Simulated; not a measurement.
# O2CoLi, r2SCANh: a self-consistent calculation at fixed positions

Program: an electronic-structure code (development build), plane waves with its own PAW datasets. The cell is a known structure type with other elements put in, at an estimated volume. It was generated, and needn't be a real material.

## Input

Lengths are in Å, energies in eV and positions fractional. Keys for the starting density, mixing and convergence are left out.

```yaml
crystal:
  lattice:
    - [2.754436, 0.0, 0.0]
    - [-1.377218, 0.795137, 4.562185]
    - [1.377218, -2.385412, 0.0]
  atoms:
    - { symbol: O, position: [0.2417, 0.7251, 0.2417] }
    - { symbol: O, position: [0.7583, 0.2749, 0.7583] }
    - { symbol: Co, position: [0.5, 0.5, 0.5], spin: 3.0 }
    - { symbol: Li, position: [0.0, 0.0, 0.0] }
kpoints:
  mp_grid: { grid: [5, 2, 5], shift: [0, 0, 0] }
magnetization:
  spin_polarized: true
scf:
  occupations: { method: fermi_dirac, width: 0.0272 }
hamiltonian:
  pseudopotentials: { kind: paw }
  xc: r2scanh
basis:
  ecutwfc: 500
```

## Result

The hybrid ran on the mesh above. Its free energy and density were then corrected to a 8×4×8 mesh, by adding the change that an r2SCAN run showed between the two meshes.

- Free energy: -6474.3134 eV per cell, -1618.5783 eV per atom (its zero depends on the PAW datasets)
- Valence electrons: 32
- k-points at the start of the run: 18
- Spin: collinear, with every site's spin moment under 0.01 μB

Electrons near each atom are the smooth valence density's integral over a sphere (radii in Å: O 0.95, Co 1.39, Li 1.40). The spheres may overlap, only waves up to 11 Å⁻¹ are summed, and the values aren't ionic charges.

| Atom | Electrons |
|---|---|
| O 1 | 5.83 |
| O 2 | 5.83 |
| Co 3 | 18.22 |
| Li 4 | 3.86 |

Long-wave Fourier components of the smooth valence density, as its integral over the cell times exp(-iG·r), in electrons:

| h k l | d, Å | Re | Im |
|---|---|---|---|
| 0 1 0 | 4.562 | -13.9 | 0.00 |
| 1 0 0 | 2.350 | -8.81 | 0.00 |
| 1 -1 1 | 2.350 | -8.81 | 0.00 |
| 0 0 1 | 2.350 | -8.81 | 0.00 |
| 0 2 0 | 2.281 | 5.41 | 0.00 |
| 1 0 1 | 2.252 | 5.07 | 0.00 |
| 0 1 -1 | 2.252 | 5.07 | 0.00 |
| 1 -1 0 | 2.252 | 5.07 | 0.00 |
| 1 1 0 | 1.957 | 16.6 | 0.00 |
| 1 -2 1 | 1.957 | 16.6 | 0.00 |
| 0 1 1 | 1.957 | 16.6 | 0.00 |
| 1 1 1 | 1.798 | -5.99 | 0.00 |
| 1 -2 0 | 1.798 | -5.99 | 0.00 |
| 0 2 -1 | 1.798 | -5.99 | 0.00 |

This state isn't known to be the ground state. A hybrid can settle in a wrong state on a partly filled d or f shell, so these values are doubtful.
